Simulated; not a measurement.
# Sb2Na2Ti2O, revPBE with spin-orbit coupling: a self-consistent calculation at fixed positions

Program: an electronic-structure code (development build), plane waves with its own PAW datasets. The cell is strained, with displaced atoms. It was generated, and needn't be a real material.

## Input

Lengths are in Å, energies in eV and positions fractional. Keys for the starting density, mixing and convergence are left out.

```yaml
crystal:
  lattice:
    - [0.00323, 4.232513, -0.001539]
    - [4.23177, 0.00323, 0.001517]
    - [2.114476, 2.120941, -8.433701]
  atoms:
    - { symbol: Sb, position: [0.050267, 0.125566, 0.746589] }
    - { symbol: Sb, position: [0.910649, 0.89897, 0.230505] }
    - { symbol: Na, position: [0.251598, 0.319115, 0.352382] }
    - { symbol: Na, position: [0.708662, 0.634325, 0.614213] }
    - { symbol: Ti, position: [0.535063, 0.041109, 0.988958], spin: 1, spin_axis: [0.23626, 0.23699, -0.94235] }
    - { symbol: Ti, position: [0.994539, 0.427129, 0.026093], spin: -1, spin_axis: [0.23626, 0.23699, -0.94235] }
    - { symbol: O, position: [0.512972, 0.47795, 0.988412] }
kpoints:
  mp_grid: { grid: [5, 5, 2], shift: [0.5, 0.5, 0.5] }
magnetization:
  noncollinear: true
  spin_orbit: true
scf:
  occupations: { method: gaussian, width: 0.0102 }
hamiltonian:
  pseudopotentials: { kind: paw_fr }
  xc: revpbe
basis:
  ecutwfc: 420
```

## Result

- Free energy: -21540.8990 eV per cell, -3077.2713 eV per atom (its zero depends on the PAW datasets)
- Energy extrapolated to zero smearing: -21540.8990 eV per cell
- Valence electrons: 78
- k-points at the start of the run: 50
- Spin: spinor wavefunctions
- Total spin moment of the cell: about (0.0, 0.1, -0.1) μB

Electrons near each atom are the smooth valence density's integral over a sphere (radii in Å: Sb 1.40, Na 1.40, Ti 1.40, O 0.95). The spheres may overlap, only waves up to 11 Å⁻¹ are summed, and the values aren't ionic charges. The spin moments are the program's own, under a smooth weight round each atom that overlaps its neighbours', so an atom can show some of a neighbour's spin and they needn't add up to the total.

| Atom | Electrons | Spin moment (x, y, z), μB |
|---|---|---|
| Sb 1 | 13.23 | 0.00, 0.00, 0.00 |
| Sb 2 | 13.38 | 0.00, 0.00, 0.00 |
| Na 3 | 8.31 | 0.00, 0.00, 0.00 |
| Na 4 | 8.30 | 0.00, 0.00, 0.00 |
| Ti 5 | 11.26 | -0.01, 0.02, -0.03 |
| Ti 6 | 11.03 | -0.01, 0.01, -0.02 |
| O 7 | 5.71 | 0.00, 0.00, 0.00 |

Long-wave Fourier components of the smooth valence density, as its integral over the cell times exp(-iG·r), in electrons:

| h k l | d, Å | Re | Im |
|---|---|---|---|
| 0 0 1 | 8.434 | 17.7 | -1.69 |
| 0 0 2 | 4.217 | -0.75 | -4.39 |
| 1 0 1 | 4.106 | -4.00 | 0.13 |
| 0 1 0 | 4.105 | 4.33 | -9.52 |
| 1 0 0 | 4.104 | 13.2 | 4.93 |
| 0 1 1 | 4.104 | 7.18 | -6.41 |
| 1 0 2 | 3.383 | -8.20 | -1.83 |
| 0 1 -1 | 3.382 | -1.81 | -5.25 |
| 1 0 -1 | 3.380 | -0.52 | 4.53 |
| 0 1 2 | 3.380 | -6.57 | -0.08 |
| 1 1 1 | 2.995 | 19.7 | 7.92 |
| 1 -1 0 | 2.990 | 19.2 | 4.92 |
| 1 1 2 | 2.822 | -21.2 | -2.54 |
| 1 1 0 | 2.822 | -10.4 | -2.11 |

This state isn't known to be the ground state.
